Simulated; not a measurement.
# Rh3LaB, r2SCAN: a self-consistent calculation at fixed positions

Program: an electronic-structure code (development build), plane waves with its own PAW datasets. The cell matches entry 1511210 of the Crystallography Open Database, at 1.037 times its volume per atom.

## Input

Lengths are in Å, energies in eV and positions fractional. Keys for the starting density, mixing and convergence are left out.

```yaml
crystal:
  lattice:
    - [4.307685, 0.0, 0.0]
    - [0.0, 4.307685, 0.0]
    - [0.0, 0.0, 4.307685]
  atoms:
    - { symbol: Rh, position: [0.0, 0.5, 0.5] }
    - { symbol: Rh, position: [0.5, 0.0, 0.5] }
    - { symbol: Rh, position: [0.5, 0.5, 0.0] }
    - { symbol: La, position: [0.0, 0.0, 0.0] }
    - { symbol: B, position: [0.5, 0.5, 0.5] }
kpoints:
  mp_grid: { grid: [4, 4, 4], shift: [0.5, 0.5, 0.5] }
magnetization:
  spin_polarized: false
scf:
  occupations: { method: methfessel_paxton, width: 0.0229 }
  lower_state_search: "off"
hamiltonian:
  pseudopotentials: { kind: paw }
  xc: r2scan
basis:
  ecutwfc: 500
```

## Result

- Free energy: -25670.6745 eV per cell, -5134.1349 eV per atom (its zero depends on the PAW datasets)
- Energy extrapolated to zero smearing: -25670.6740 eV per cell
- Valence electrons: 65
- k-points at the start of the run: 4
- Spin: not polarised

Electrons near each atom are the smooth valence density's integral over a sphere (radii in Å: Rh 1.40, La 1.40, B 1.15). The spheres may overlap, only waves up to 11 Å⁻¹ are summed, and the values aren't ionic charges.

| Atom | Electrons |
|---|---|
| Rh 1 | 16.38 |
| Rh 2 | 16.38 |
| Rh 3 | 16.38 |
| La 4 | 8.32 |
| B 5 | 3.15 |

Long-wave Fourier components of the smooth valence density, as its integral over the cell times exp(-iG·r), in electrons:

| h k l | d, Å | Re | Im |
|---|---|---|---|
| 0 0 1 | 4.308 | -9.01 | 0.00 |
| 0 1 0 | 4.308 | -9.01 | 0.00 |
| 1 0 0 | 4.308 | -9.01 | 0.00 |
| 0 1 1 | 3.046 | -5.44 | 0.00 |
| 0 1 -1 | 3.046 | -5.44 | 0.00 |
| 1 0 1 | 3.046 | -5.44 | 0.00 |
| 1 0 -1 | 3.046 | -5.44 | 0.00 |
| 1 1 0 | 3.046 | -5.44 | 0.00 |
| 1 -1 0 | 3.046 | -5.44 | 0.00 |
| 1 1 1 | 2.487 | 28.5 | 0.00 |
| 1 1 -1 | 2.487 | 28.5 | 0.00 |
| 1 -1 1 | 2.487 | 28.5 | 0.00 |
| 1 -1 -1 | 2.487 | 28.5 | 0.00 |
| 0 0 2 | 2.154 | 24.7 | 0.00 |

This state isn't known to be the ground state.
